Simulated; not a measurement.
# GdS2Na, PBE: a self-consistent calculation at fixed positions

Program: an electronic-structure code (development build), plane waves with its own PAW datasets. The cell matches entry 1534534 of the Crystallography Open Database, at 1.048 times its volume per atom.

## Input

Lengths are in Å, energies in eV and positions fractional. Keys for the starting density, mixing and convergence are left out.

```yaml
crystal:
  lattice:
    - [4.08212, 0.0, 0.0]
    - [-2.04106, 3.535224, 0.0]
    - [0.0, -2.356813, 6.757153]
  atoms:
    - { symbol: Gd, position: [0.0, 0.0, 0.0] }
    - { symbol: S, position: [0.259, 0.518, 0.777] }
    - { symbol: S, position: [0.741, 0.482, 0.223] }
    - { symbol: Na, position: [0.5, 0.0, 0.5] }
kpoints:
  mp_grid: { grid: [5, 5, 3], shift: [0.0, 0.5, 0.0] }
magnetization:
  spin_polarized: false
scf:
  occupations: { method: fermi_dirac }
  lower_state_search: "off"
hamiltonian:
  pseudopotentials: { kind: paw }
  xc: pbe
basis:
  ecutwfc: 420
```

## Result

- Free energy: -12622.7079 eV per cell, -3155.6770 eV per atom (its zero depends on the PAW datasets)
- Energy extrapolated to zero smearing: -12622.2963 eV per cell
- Valence electrons: 39
- k-points at the start of the run: 24
- Spin: not polarised

Electrons near each atom are the smooth valence density's integral over a sphere (radii in Å: Gd 1.40, S 1.32, Na 1.40). The spheres may overlap, only waves up to 11 Å⁻¹ are summed, and the values aren't ionic charges.

| Atom | Electrons |
|---|---|
| Gd 1 | 15.79 |
| S 2 | 5.34 |
| S 3 | 5.34 |
| Na 4 | 8.21 |

Long-wave Fourier components of the smooth valence density, as its integral over the cell times exp(-iG·r), in electrons:

| h k l | d, Å | Re | Im |
|---|---|---|---|
| 0 0 1 | 6.757 | 9.26 | 0.00 |
| 0 1 -1 | 3.483 | 4.32 | 0.00 |
| 1 0 0 | 3.483 | 4.32 | 0.00 |
| 1 -1 0 | 3.483 | 4.32 | 0.00 |
| 0 0 2 | 3.379 | 12.4 | 0.00 |
| 0 1 0 | 3.338 | 12.0 | 0.00 |
| 1 0 -1 | 3.338 | 12.0 | 0.00 |
| 1 -1 1 | 3.338 | 12.0 | 0.00 |
| 0 1 -2 | 2.900 | 21.7 | 0.00 |
| 1 0 1 | 2.900 | 21.7 | 0.00 |
| 1 -1 -1 | 2.900 | 21.7 | 0.00 |
| 0 1 1 | 2.664 | 1.91 | 0.00 |
| 1 0 -2 | 2.664 | 1.91 | 0.00 |
| 1 -1 2 | 2.664 | 1.91 | 0.00 |

This state isn't known to be the ground state.
